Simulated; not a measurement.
# F2Cu2I2, HSE06: a self-consistent calculation at fixed positions

Program: an electronic-structure code (development build), plane waves with its own PAW datasets. The cell is a known structure type with other elements put in, at an estimated volume. It was generated, and needn't be a real material.

## Input

Lengths are in Å, energies in eV and positions fractional. Keys for the starting density, mixing and convergence are left out.

```yaml
crystal:
  lattice:
    - [4.00329746, 0.0, 0.0]
    - [0.0, 3.57056293, 0.0]
    - [0.0, 0.0, 9.09655534]
  atoms:
    - { symbol: F, position: [0.0, 0.0, 0.97] }
    - { symbol: F, position: [0.5, 0.5, 0.03] }
    - { symbol: Cu, position: [0.0, 0.5, 0.08], spin: 1.0 }
    - { symbol: Cu, position: [0.5, 0.0, 0.92], spin: -1.0 }
    - { symbol: I, position: [0.0, 0.0, 0.315] }
    - { symbol: I, position: [0.5, 0.5, 0.685] }
kpoints:
  mp_grid: { grid: [5, 5, 2], shift: [0, 0, 0] }
magnetization:
  spin_polarized: true
scf:
  occupations: { method: gaussian, width: 0.0208 }
hamiltonian:
  pseudopotentials: { kind: paw }
  xc: hse06
basis:
  ecutwfc: 420
```

## Result

- Free energy: -29898.2719 eV per cell, -4983.0453 eV per atom (its zero depends on the PAW datasets)
- Energy extrapolated to zero smearing: -29898.2719 eV per cell
- Valence electrons: 86
- k-points at the start of the run: 18
- Spin: collinear
- Total spin moment of the cell: about 0.0 μB

Electrons near each atom are the smooth valence density's integral over a sphere (radii in Å: F 0.96, Cu 1.40, I 1.40). The spheres may overlap, only waves up to 11 Å⁻¹ are summed, and the values aren't ionic charges. The spin moments are the program's own, from other spheres that don't overlap.

| Atom | Electrons | Spin moment, μB |
|---|---|---|
| F 1 | 6.79 | 0.03 |
| F 2 | 6.79 | -0.03 |
| Cu 3 | 18.49 | 0.52 |
| Cu 4 | 18.49 | -0.53 |
| I 5 | 15.05 | 0.29 |
| I 6 | 15.05 | -0.29 |

Long-wave Fourier components of the smooth valence density, as its integral over the cell times exp(-iG·r), in electrons:

| h k l | d, Å | Re | Im |
|---|---|---|---|
| 0 0 1 | 9.097 | 32.8 | 0.00 |
| 0 0 2 | 4.548 | 11.1 | 0.00 |
| 1 0 1 | 3.664 | 0.00 | -34.3 |
| 1 0 -1 | 3.664 | 0.00 | 34.3 |
| 0 1 1 | 3.324 | 0.00 | -3.47 |
| 0 1 -1 | 3.324 | 0.00 | 3.47 |
| 0 0 3 | 3.032 | 30.1 | 0.00 |
| 1 0 2 | 3.005 | 0.00 | -5.93 |
| 1 0 -2 | 3.005 | 0.00 | 5.93 |
| 0 1 2 | 2.808 | 0.00 | 41.6 |
| 0 1 -2 | 2.808 | 0.00 | -41.6 |
| 1 1 0 | 2.665 | 0.88 | 0.00 |
| 1 -1 0 | 2.665 | 0.88 | 0.00 |
| 1 1 1 | 2.557 | -20.6 | 0.00 |

This state isn't known to be the ground state.
